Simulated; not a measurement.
# Se8La4Cu4, PBE: a self-consistent calculation at fixed positions

Program: an electronic-structure code (development build), plane waves with its own PAW datasets. The cell is disordered. It was generated, and needn't be a real material.

## Input

Lengths are in Å, energies in eV and positions fractional. Keys for the starting density, mixing and convergence are left out.

```yaml
crystal:
  lattice:
    - [8.58329, 0.041966, -0.975471]
    - [0.086411, 7.780625, 1.333282]
    - [-0.542526, -0.688667, 5.897057]
  atoms:
    - { symbol: Se, position: [0.674742, 0.780848, 0.173336] }
    - { symbol: Se, position: [0.82242, 0.969375, 0.604892] }
    - { symbol: Se, position: [0.101962, 0.861756, 0.944698] }
    - { symbol: Se, position: [0.408418, 0.800539, 0.800736] }
    - { symbol: La, position: [0.18523, 0.152969, 0.625197] }
    - { symbol: La, position: [0.613178, 0.314541, 0.842567] }
    - { symbol: La, position: [0.410136, 0.038758, 0.202008] }
    - { symbol: La, position: [0.981105, 0.546437, 0.675266] }
    - { symbol: Se, position: [0.941788, 0.133353, 0.960898] }
    - { symbol: Se, position: [0.959, 0.894327, 0.277547] }
    - { symbol: Se, position: [0.67902, 0.41248, 0.357456] }
    - { symbol: Se, position: [0.880561, 0.554371, 0.144358] }
    - { symbol: Cu, position: [0.633955, 0.702263, 0.595454] }
    - { symbol: Cu, position: [0.156735, 0.354319, 0.141083] }
    - { symbol: Cu, position: [0.41505, 0.545061, 0.10828] }
    - { symbol: Cu, position: [0.193054, 0.668141, 0.321012] }
kpoints:
  mp_grid: { grid: [2, 3, 3], shift: [0.0, 0.5, 0.5] }
magnetization:
  spin_polarized: false
scf:
  occupations: { method: fermi_dirac }
  lower_state_search: "off"
hamiltonian:
  pseudopotentials: { kind: paw }
  xc: pbe
basis:
  ecutwfc: 420
```

## Result

- Free energy: -95255.5741 eV per cell, -5953.4734 eV per atom (its zero depends on the PAW datasets)
- Energy extrapolated to zero smearing: -95255.3576 eV per cell
- Valence electrons: 248
- k-points at the start of the run: 10
- Spin: not polarised

Electrons near each atom are the smooth valence density's integral over a sphere (radii in Å: Se 1.40, La 1.40, Cu 1.40). The spheres may overlap, only waves up to 11 Å⁻¹ are summed, and the values aren't ionic charges.

| Atom | Electrons |
|---|---|
| Se 1 | 15.02 |
| Se 2 | 14.99 |
| Se 3 | 15.14 |
| Se 4 | 14.88 |
| La 5 | 8.21 |
| La 6 | 8.18 |
| La 7 | 8.20 |
| La 8 | 8.22 |
| Se 9 | 15.08 |
| Se 10 | 15.10 |
| Se 11 | 15.03 |
| Se 12 | 15.06 |
| Cu 13 | 18.25 |
| Cu 14 | 18.29 |
| Cu 15 | 18.23 |
| Cu 16 | 18.25 |

Long-wave Fourier components of the smooth valence density, as the integral over the cell of the density times exp(-iG·r), in electrons:

| h k l | d, Å | Re | Im |
|---|---|---|---|
| 1 0 0 | 8.459 | 19.0 | 8.49 |
| 0 1 0 | 7.883 | -14.3 | 46.8 |
| 0 0 1 | 5.830 | 24.7 | -37.1 |
| 1 1 0 | 5.788 | 16.9 | -9.74 |
| 1 -1 0 | 5.746 | 28.4 | 17.1 |
| 1 0 -1 | 5.332 | 19.8 | -14.6 |
| 0 1 1 | 4.810 | 1.60 | 23.0 |
| 0 1 -1 | 4.574 | -9.69 | -46.1 |
| 1 -1 -1 | 4.509 | 6.14 | 14.2 |
| 1 0 1 | 4.402 | 1.17 | -36.8 |
| 1 1 -1 | 4.330 | -12.7 | -12.2 |
| 2 0 0 | 4.230 | -0.46 | -14.4 |
| 0 2 0 | 3.942 | -3.20 | 9.31 |
| 1 1 1 | 3.916 | 33.3 | 2.18 |

This state isn't known to be the ground state.
